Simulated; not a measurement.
# Cu2La2Se2O2, a composed functional: a self-consistent calculation at fixed positions

Program: an electronic-structure code (development build), plane waves with its own PAW datasets. The cell is a slab in vacuum. It was generated, and needn't be a real material.

## Input

Lengths are in Å, energies in eV and positions fractional. Keys for the starting density, mixing and convergence are left out.

```yaml
crystal:
  lattice:
    - [4.05739, 0.0, 0.0]
    - [-0.104023, 4.082169, 0.0]
    - [0.0, 0.0, 24.41435097]
  atoms:
    - { symbol: Cu, position: [0.298552, 0.693345, 0.64366355] }
    - { symbol: Cu, position: [0.711397, 0.272597, 0.65184411] }
    - { symbol: La, position: [0.301003, 0.24216, 0.51716118] }
    - { symbol: La, position: [0.78252, 0.727866, 0.41675131] }
    - { symbol: Se, position: [0.232216, 0.194784, 0.34815589] }
    - { symbol: Se, position: [0.791695, 0.704169, 0.59187509] }
    - { symbol: O, position: [0.238863, 0.764737, 0.46552673] }
    - { symbol: O, position: [0.76253, 0.245376, 0.47559073] }
kpoints:
  mp_grid: { grid: [5, 5, 1], shift: [0.0, 0.0, 0.0] }
magnetization:
  spin_polarized: false
scf:
  occupations: { method: fermi_dirac, width: 0.0487 }
  lower_state_search: "off"
hamiltonian:
  pseudopotentials: { kind: paw }
  xc: { exchange: pbe, correlation: none }
efield:
  axis: 3
  dipole_correction: true
basis:
  ecutwfc: 420
```

## Result

- Free energy: -37479.4065 eV per cell, -4684.9258 eV per atom (its zero depends on the PAW datasets)
- Energy extrapolated to zero smearing: -37479.3733 eV per cell
- Valence electrons: 104
- k-points at the start of the run: 13
- Spin: not polarised

Electrons near each atom are the smooth valence density's integral over a sphere (radii in Å: Cu 1.40, La 1.40, Se 1.40, O 0.95). The spheres may overlap, only waves up to 11 Å⁻¹ are summed, and the values aren't ionic charges.

| Atom | Electrons |
|---|---|
| Cu 1 | 18.40 |
| Cu 2 | 18.30 |
| La 3 | 8.40 |
| La 4 | 8.25 |
| Se 5 | 14.80 |
| Se 6 | 15.18 |
| O 7 | 5.74 |
| O 8 | 5.75 |

Long-wave Fourier components of the smooth valence density, as the integral over the cell of the density times exp(-iG·r), in electrons:

| h k l | d, Å | Re | Im |
|---|---|---|---|
| 0 0 1 | 24.414 | -76.9 | 19.5 |
| 0 0 2 | 12.207 | 16.6 | -24.3 |
| 0 0 3 | 8.138 | 32.2 | 10.9 |
| 0 0 4 | 6.104 | -38.6 | 10.7 |
| 0 0 5 | 4.883 | 8.25 | -25.2 |
| 0 1 0 | 4.082 | -7.16 | -0.85 |
| 0 0 6 | 4.069 | 26.3 | 24.0 |
| 1 0 0 | 4.056 | -3.96 | -0.09 |
| 0 1 1 | 4.026 | -6.22 | -14.0 |
| 0 1 -1 | 4.026 | 16.5 | 9.11 |
| 1 0 1 | 4.001 | -12.8 | -9.20 |
| 1 0 -1 | 4.001 | 16.3 | 5.45 |
| 0 1 2 | 3.871 | 14.7 | 21.9 |
| 0 1 -2 | 3.871 | -15.4 | -6.93 |

This state isn't known to be the ground state.
